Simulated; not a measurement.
# YAs, PBEsol: a self-consistent calculation at fixed positions

Program: an electronic-structure code (development build), plane waves with its own PAW datasets. The cell is a known structure type with other elements put in, at an estimated volume. It was generated, and needn't be a real material.

## Input

Lengths are in Å, energies in eV and positions fractional. Keys for the starting density, mixing and convergence are left out.

```yaml
crystal:
  lattice:
    - [0.0, 2.926116, 2.926116]
    - [2.926116, 0.0, 2.926116]
    - [2.926116, 2.926116, 0.0]
  atoms:
    - { symbol: "Y", position: [0.5, 0.5, 0.5] }
    - { symbol: As, position: [0.0, 0.0, 0.0] }
kpoints:
  mp_grid: { grid: [5, 5, 5], shift: [0.0, 0.0, 0.0] }
magnetization:
  spin_polarized: false
scf:
  occupations: { method: fermi_dirac }
  lower_state_search: "off"
hamiltonian:
  pseudopotentials: { kind: paw }
  xc: pbesol
basis:
  ecutwfc: 420
```

## Result

- Free energy: -8611.2385 eV per cell, -4305.6192 eV per atom (its zero depends on the PAW datasets)
- Energy extrapolated to zero smearing: -8611.2322 eV per cell
- Valence electrons: 26
- k-points at the start of the run: 10
- Spin: not polarised

Electrons near each atom are the smooth valence density's integral over a sphere (radii in Å: Y 1.40, As 1.40). The spheres may overlap, only waves up to 11 Å⁻¹ are summed, and the values aren't ionic charges.

| Atom | Electrons |
|---|---|
| Y 1 | 8.84 |
| As 2 | 14.21 |

Long-wave Fourier components of the smooth valence density, as its integral over the cell times exp(-iG·r), in electrons:

| h k l | d, Å | Re | Im |
|---|---|---|---|
| 0 0 1 | 3.379 | 4.99 | 0.00 |
| 0 1 0 | 3.379 | 4.99 | 0.00 |
| 1 0 0 | 3.379 | 4.99 | 0.00 |
| 1 1 1 | 3.379 | 4.99 | 0.00 |
| 0 1 1 | 2.926 | 15.0 | 0.00 |
| 1 0 1 | 2.926 | 15.0 | 0.00 |
| 1 1 0 | 2.926 | 15.0 | 0.00 |
| 0 1 -1 | 2.069 | 10.4 | 0.00 |
| 1 0 -1 | 2.069 | 10.4 | 0.00 |
| 1 1 2 | 2.069 | 10.4 | 0.00 |
| 1 2 1 | 2.069 | 10.4 | 0.00 |
| 1 -1 0 | 2.069 | 10.4 | 0.00 |
| 2 1 1 | 2.069 | 10.4 | 0.00 |
| 0 1 2 | 1.764 | 4.02 | 0.00 |

This state isn't known to be the ground state.
